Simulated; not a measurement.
# Co4Sb4S4, r2SCAN with spin-orbit coupling: a self-consistent calculation at fixed positions

Program: an electronic-structure code (development build), plane waves with its own PAW datasets. The cell is a known structure type with other elements put in, at an estimated volume. It was generated, and needn't be a real material.

## Input

Lengths are in Å, energies in eV and positions fractional. Keys for the starting density, mixing and convergence are left out.

```yaml
crystal:
  lattice:
    - [5.901728, 0.0, 0.0]
    - [0.0, 5.901728, 0.0]
    - [0.0, 0.0, 5.901728]
  atoms:
    - { symbol: Co, position: [0.9933, 0.2612, 0.0022] }
    - { symbol: Co, position: [0.0067, 0.7388, 0.5022] }
    - { symbol: Co, position: [0.5067, 0.2612, 0.5022] }
    - { symbol: Co, position: [0.4933, 0.7388, 0.0022] }
    - { symbol: Sb, position: [0.3776, 0.6276, 0.3776] }
    - { symbol: Sb, position: [0.6224, 0.3724, 0.8776] }
    - { symbol: Sb, position: [0.1224, 0.6276, 0.8776] }
    - { symbol: Sb, position: [0.8776, 0.3724, 0.3776] }
    - { symbol: S, position: [0.6224, 0.8724, 0.6224] }
    - { symbol: S, position: [0.3776, 0.1276, 0.1224] }
    - { symbol: S, position: [0.8776, 0.8724, 0.1224] }
    - { symbol: S, position: [0.1224, 0.1276, 0.6224] }
kpoints:
  mp_grid: { grid: [3, 3, 3], shift: [0.0, 0.0, 0.0] }
magnetization:
  noncollinear: true
  spin_orbit: true
scf:
  occupations: { method: fermi_dirac, width: 0.0215 }
hamiltonian:
  pseudopotentials: { kind: paw_fr }
  xc: r2scan
basis:
  ecutwfc: 500
```

## Result

- Free energy: -50098.6645 eV per cell, -4174.8887 eV per atom (its zero depends on the PAW datasets)
- Energy extrapolated to zero smearing: -50098.6645 eV per cell
- Valence electrons: 152
- k-points at the start of the run: 8
- Spin: spinor wavefunctions, with every site's spin moment under 0.01 μB

Electrons near each atom are the smooth valence density's integral over a sphere (radii in Å: Co 1.39, Sb 1.40, S 1.32). The spheres may overlap, only waves up to 11 Å⁻¹ are summed, and the values aren't ionic charges.

| Atom | Electrons |
|---|---|
| Co 1 | 17.00 |
| Co 2 | 17.00 |
| Co 3 | 17.00 |
| Co 4 | 17.00 |
| Sb 5 | 13.33 |
| Sb 6 | 13.33 |
| Sb 7 | 13.33 |
| Sb 8 | 13.33 |
| S 9 | 5.34 |
| S 10 | 5.34 |
| S 11 | 5.34 |
| S 12 | 5.34 |

Long-wave Fourier components of the smooth valence density, as the integral over the cell of the density times exp(-iG·r), in electrons:

| h k l | d, Å | Re | Im |
|---|---|---|---|
| 0 1 0 | 5.902 | -26.4 | 0.00 |
| 1 1 0 | 4.173 | 16.8 | 0.00 |
| 1 -1 0 | 4.173 | -16.8 | 0.00 |
| 1 1 1 | 3.407 | -10.3 | -34.4 |
| 1 1 -1 | 3.407 | 10.3 | -34.4 |
| 1 -1 1 | 3.407 | 10.3 | 34.4 |
| 1 -1 -1 | 3.407 | -10.3 | 34.4 |
| 0 0 2 | 2.951 | 51.7 | 23.3 |
| 0 2 0 | 2.951 | -51.1 | 0.00 |
| 2 0 0 | 2.951 | 51.5 | 0.00 |
| 0 1 2 | 2.639 | -4.17 | -27.5 |
| 0 1 -2 | 2.639 | -4.17 | 27.5 |
| 1 2 0 | 2.639 | -28.0 | 0.00 |
| 1 -2 0 | 2.639 | 28.0 | 0.00 |

This state isn't known to be the ground state.
